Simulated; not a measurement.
# Lu4Se8, r2SCAN: a self-consistent calculation at fixed positions

Program: an electronic-structure code (development build), plane waves with its own PAW datasets. The cell is a known structure type with other elements put in, at an estimated volume. It was generated, and needn't be a real material.

## Input

Lengths are in Å, energies in eV and positions fractional. Keys for the starting density, mixing and convergence are left out.

```yaml
crystal:
  lattice:
    - [3.605971, 0.0, 0.0]
    - [-1.802985, 3.122864, 0.0]
    - [0.0, 0.0, 26.371253]
  atoms:
    - { symbol: Lu, position: [0.0, 0.0, 0.25] }
    - { symbol: Lu, position: [0.0, 0.0, 0.75] }
    - { symbol: Se, position: [0.3333, 0.6667, 0.3125] }
    - { symbol: Se, position: [0.3334, 0.6667, 0.6875] }
    - { symbol: Se, position: [0.6667, 0.3333, 0.4375] }
    - { symbol: Se, position: [0.6666, 0.3333, 0.5625] }
    - { symbol: Se, position: [0.6667, 0.3333, 0.1875] }
    - { symbol: Se, position: [0.6666, 0.3333, 0.8125] }
    - { symbol: Lu, position: [0.3333, 0.6667, 0.5] }
    - { symbol: Lu, position: [0.0, 0.0, 0.0] }
    - { symbol: Se, position: [0.3333, 0.6667, 0.0625] }
    - { symbol: Se, position: [0.3334, 0.6667, 0.9375] }
kpoints:
  mp_grid: { grid: [6, 6, 1], shift: [0.0, 0.0, 0.0] }
magnetization:
  spin_polarized: false
scf:
  occupations: { method: fermi_dirac }
  lower_state_search: "off"
hamiltonian:
  pseudopotentials: { kind: paw }
  xc: r2scan
basis:
  ecutwfc: 500
```

## Result

- Free energy: -102814.2618 eV per cell, -8567.8552 eV per atom (its zero depends on the PAW datasets)
- Energy extrapolated to zero smearing: -102814.0744 eV per cell
- Valence electrons: 228
- k-points at the start of the run: 20
- Spin: not polarised

Electrons near each atom are the smooth valence density's integral over a sphere (radii in Å: Lu 1.40, Se 1.40). The spheres may overlap, only waves up to 11 Å⁻¹ are summed, and the values aren't ionic charges.

| Atom | Electrons |
|---|---|
| Lu 1 | 23.17 |
| Lu 2 | 23.17 |
| Se 3 | 15.12 |
| Se 4 | 15.12 |
| Se 5 | 15.14 |
| Se 6 | 15.14 |
| Se 7 | 15.11 |
| Se 8 | 15.11 |
| Lu 9 | 23.19 |
| Lu 10 | 23.18 |
| Se 11 | 15.13 |
| Se 12 | 15.13 |

Long-wave Fourier components of the smooth valence density, as its integral over the cell times exp(-iG·r), in electrons:

| h k l | d, Å | Re | Im |
|---|---|---|---|
| 0 0 4 | 6.593 | 90.5 | 0.00 |
| 0 0 6 | 4.395 | -0.10 | 0.00 |
| 0 0 8 | 3.296 | -20.1 | 0.00 |
| 0 1 0 | 3.123 | -0.76 | 15.3 |
| 1 0 0 | 3.123 | -0.79 | -15.3 |
| 1 -1 0 | 3.123 | -0.80 | 15.3 |
| 0 1 1 | 3.101 | 26.4 | 5.78 |
| 0 1 -1 | 3.101 | 26.4 | 5.78 |
| 1 0 1 | 3.101 | 26.4 | -5.79 |
| 1 0 -1 | 3.101 | 26.4 | -5.76 |
| 1 -1 1 | 3.101 | 26.4 | 5.80 |
| 1 -1 -1 | 3.101 | 26.4 | 5.77 |
| 0 1 2 | 3.039 | -26.0 | 15.0 |
| 0 1 -2 | 3.039 | -26.0 | 15.0 |

This state isn't known to be the ground state.
